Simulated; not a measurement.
# Rh2NiSnCuHg2Ti, r2SCAN +U: a self-consistent calculation at fixed positions

Program: an electronic-structure code (development build), plane waves with its own PAW datasets. The cell is a stack of two films. It was generated, and needn't be a real material.

## Input

Lengths are in Å, energies in eV and positions fractional. Keys for the starting density, mixing and convergence are left out.

```yaml
crystal:
  lattice:
    - [4.271191, -0.02362, 0.01115]
    - [2.156051, -3.76238, 0.035863]
    - [0.020931, -0.065654, 8.185663]
  atoms:
    - { symbol: Rh, position: [0.506176, 0.68881, 0.380907], spin: 1.0 }
    - { symbol: Rh, position: [0.844542, 0.014822, 0.16193], spin: 1.0 }
    - { symbol: Ni, position: [0.197241, 0.342286, 0.276608], spin: 2.0 }
    - { symbol: Sn, position: [0.530943, 0.668143, 0.05146], spin: 0.0 }
    - { symbol: Cu, position: [0.624569, 0.366247, 0.772681], spin: 1.0 }
    - { symbol: Hg, position: [0.923803, 0.727424, 0.881789], spin: 0.0 }
    - { symbol: Hg, position: [0.934315, 0.702025, 0.555171], spin: 0.0 }
    - { symbol: Ti, position: [0.270209, 0.05078, 0.661635], spin: 1.0 }
kpoints:
  mp_grid: { grid: [5, 5, 3], shift: [0.0, 0.0, 0.5] }
magnetization:
  spin_polarized: true
scf:
  occupations: { method: fermi_dirac, width: 0.0319 }
hamiltonian:
  pseudopotentials: { kind: paw }
  xc: r2scan
  hubbard:
    projectors: all-electron-ortho-atomic
    sites:
      - { species: Ni, l: d, u_eff: 4.18 }
      - { species: Ti, l: d, u_eff: 4.36 }
basis:
  ecutwfc: 500
```

## Result

- Free energy: -61497.1887 eV per cell, -7687.1486 eV per atom (its zero depends on the PAW datasets)
- Energy extrapolated to zero smearing: -61497.1832 eV per cell
- Valence electrons: 137
- k-points at the start of the run: 38
- Spin: collinear
- Total spin moment of the cell: about 2.8 μB

Electrons near each atom are the smooth valence density's integral over a sphere (radii in Å: Rh 1.40, Ni 1.38, Sn 1.40, Cu 1.40, Hg 1.40, Ti 1.40). The spheres may overlap, only waves up to 11 Å⁻¹ are summed, and the values aren't ionic charges. The spin moments are the program's own, from other spheres that don't overlap.

| Atom | Electrons | Spin moment, μB |
|---|---|---|
| Rh 1 | 16.48 | 0.12 |
| Rh 2 | 16.45 | 0.03 |
| Ni 3 | 17.52 | 1.07 |
| Sn 4 | 12.77 | -0.01 |
| Cu 5 | 18.83 | 0.00 |
| Hg 6 | 19.22 | 0.00 |
| Hg 7 | 19.11 | 0.01 |
| Ti 8 | 10.93 | 1.36 |

Long-wave Fourier components of the smooth valence density, as its integral over the cell times exp(-iG·r), in electrons:

| h k l | d, Å | Re | Im |
|---|---|---|---|
| 0 0 1 | 8.185 | -1.06 | 0.85 |
| 0 0 2 | 4.092 | -17.7 | 2.35 |
| 0 1 0 | 3.750 | -14.1 | 20.3 |
| 1 1 0 | 3.729 | -4.91 | 8.59 |
| 1 0 0 | 3.694 | 3.77 | 14.0 |
| 0 1 1 | 3.430 | 0.45 | -6.19 |
| 1 1 1 | 3.409 | 7.69 | 14.3 |
| 0 1 -1 | 3.389 | 6.55 | 2.47 |
| 1 1 -1 | 3.378 | 17.4 | -0.94 |
| 1 0 -1 | 3.372 | 13.6 | 12.4 |
| 1 0 1 | 3.362 | -15.2 | 15.3 |
| 0 1 2 | 2.787 | -3.42 | 16.7 |
| 1 1 2 | 2.773 | -5.82 | -6.68 |
| 1 0 -2 | 2.747 | 4.99 | 14.3 |

This state isn't known to be the ground state.
